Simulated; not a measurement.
# Si2Al, r2SCAN: a self-consistent calculation at fixed positions

Program: an electronic-structure code (development build), plane waves with its own PAW datasets. The cell is a known structure type with other elements put in, then strained and with its atoms displaced. It was generated, and needn't be a real material.

## Input

Lengths are in Å, energies in eV and positions fractional. Keys for the starting density, mixing and convergence are left out.

```yaml
crystal:
  lattice:
    - [3.247725, 0.010926, -0.020488]
    - [-1.6144, 2.888495, 0.023973]
    - [-0.02381, 0.018423, 4.016517]
  atoms:
    - { symbol: Si, position: [0.31973, 0.65198, 0.48649] }
    - { symbol: Si, position: [0.687241, 0.332633, 0.501989] }
    - { symbol: Al, position: [0.991939, 0.999034, 0.990542] }
kpoints:
  mp_grid: { grid: [6, 6, 5], shift: [0.0, 0.5, 0.0] }
magnetization:
  spin_polarized: false
scf:
  occupations: { method: fermi_dirac }
  lower_state_search: "off"
hamiltonian:
  pseudopotentials: { kind: paw }
  xc: r2scan
basis:
  ecutwfc: 500
```

## Result

- Free energy: -1811.6698 eV per cell, -603.8899 eV per atom (its zero depends on the PAW datasets)
- Energy extrapolated to zero smearing: -1811.6499 eV per cell
- Valence electrons: 11
- k-points at the start of the run: 90
- Spin: not polarised

Electrons near each atom are the smooth valence density's integral over a sphere (radii in Å: Si 1.40, Al 1.40). The spheres may overlap, only waves up to 11 Å⁻¹ are summed, and the values aren't ionic charges.

| Atom | Electrons |
|---|---|
| Si 1 | 5.00 |
| Si 2 | 5.00 |
| Al 3 | 2.20 |

Long-wave Fourier components of the smooth valence density, as its integral over the cell times exp(-iG·r), in electrons:

| h k l | d, Å | Re | Im |
|---|---|---|---|
| 0 0 1 | 4.016 | -2.93 | -0.08 |
| 0 1 0 | 2.894 | -0.78 | -0.06 |
| 1 0 0 | 2.840 | -0.43 | 0.04 |
| 1 -1 0 | 2.824 | -0.76 | 0.10 |
| 0 1 1 | 2.358 | 0.58 | 0.05 |
| 0 1 -1 | 2.337 | 0.47 | 0.00 |
| 1 -1 -1 | 2.327 | 0.45 | -0.05 |
| 1 0 -1 | 2.326 | 0.34 | -0.02 |
| 1 0 1 | 2.312 | 0.25 | 0.00 |
| 1 -1 1 | 2.294 | 0.44 | -0.02 |
| 0 0 2 | 2.008 | 0.13 | 0.00 |
| 1 1 0 | 1.663 | -0.69 | -0.02 |
| 0 1 2 | 1.657 | -0.07 | 0.00 |
| 1 -2 0 | 1.654 | -0.65 | 0.05 |

This state isn't known to be the ground state.
